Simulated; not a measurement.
# NSm, PBEsol: a self-consistent calculation at fixed positions

Program: an electronic-structure code (development build), plane waves with its own PAW datasets. The cell is strained, with displaced atoms. It was generated, and needn't be a real material.

## Input

Lengths are in Å, energies in eV and positions fractional. Keys for the starting density, mixing and convergence are left out.

```yaml
crystal:
  lattice:
    - [0.003265, 2.47363, 2.512607]
    - [2.484012, 0.005893, 2.509979]
    - [2.44815, 2.435139, 0.041756]
  atoms:
    - { symbol: "N", position: [0.997719, 0.96527, 0.976766] }
    - { symbol: Sm, position: [0.503712, 0.516751, 0.49798] }
kpoints:
  mp_grid: { grid: [6, 6, 6], shift: [0.5, 0.0, 0.5] }
magnetization:
  spin_polarized: true
  magnetic_field: -28.01
scf:
  occupations: { method: fermi_dirac, width: 0.0388 }
hamiltonian:
  pseudopotentials: { kind: paw }
  xc: pbesol
basis:
  ecutwfc: 420
```

## Result

- Free energy: -8525.6901 eV per cell, -4262.8451 eV per atom (its zero depends on the PAW datasets)
- Energy extrapolated to zero smearing: -8525.6721 eV per cell
- Valence electrons: 21
- k-points at the start of the run: 108
- Spin: collinear
- Total spin moment of the cell: about -5.0 μB

Electrons near each atom are the smooth valence density's integral over a sphere (radii in Å: N 1.02, Sm 1.40). The spheres may overlap, only waves up to 11 Å⁻¹ are summed, and the values aren't ionic charges. The spin moments are the program's own, from other spheres that don't overlap.

| Atom | Electrons | Spin moment, μB |
|---|---|---|
| N 1 | 4.80 | 0.31 |
| Sm 2 | 13.93 | -4.95 |

Long-wave Fourier components of the smooth valence density, as the integral over the cell of the density times exp(-iG·r), in electrons:

| h k l | d, Å | Re | Im |
|---|---|---|---|
| 1 1 1 | 2.869 | -5.15 | 2.22 |
| 1 0 0 | 2.865 | -4.95 | 0.24 |
| 0 1 0 | 2.861 | -4.98 | 1.60 |
| 0 0 1 | 2.806 | -4.88 | 0.38 |
| 1 1 0 | 2.490 | 9.82 | -0.21 |
| 0 1 1 | 2.464 | 9.59 | 0.41 |
| 1 0 1 | 2.451 | 9.72 | 0.39 |
| 1 2 1 | 1.766 | 5.10 | 0.02 |
| 2 1 1 | 1.763 | 5.29 | 0.05 |
| 1 -1 0 | 1.750 | 5.30 | 0.01 |
| 1 0 -1 | 1.738 | 5.25 | -0.34 |
| 0 1 -1 | 1.731 | 5.19 | -0.33 |
| 1 1 2 | 1.726 | 4.96 | 0.36 |
| 2 2 1 | 1.510 | -1.76 | 1.23 |

This state isn't known to be the ground state. An open f shell has many self-consistent states, and a run often ends in a higher one.
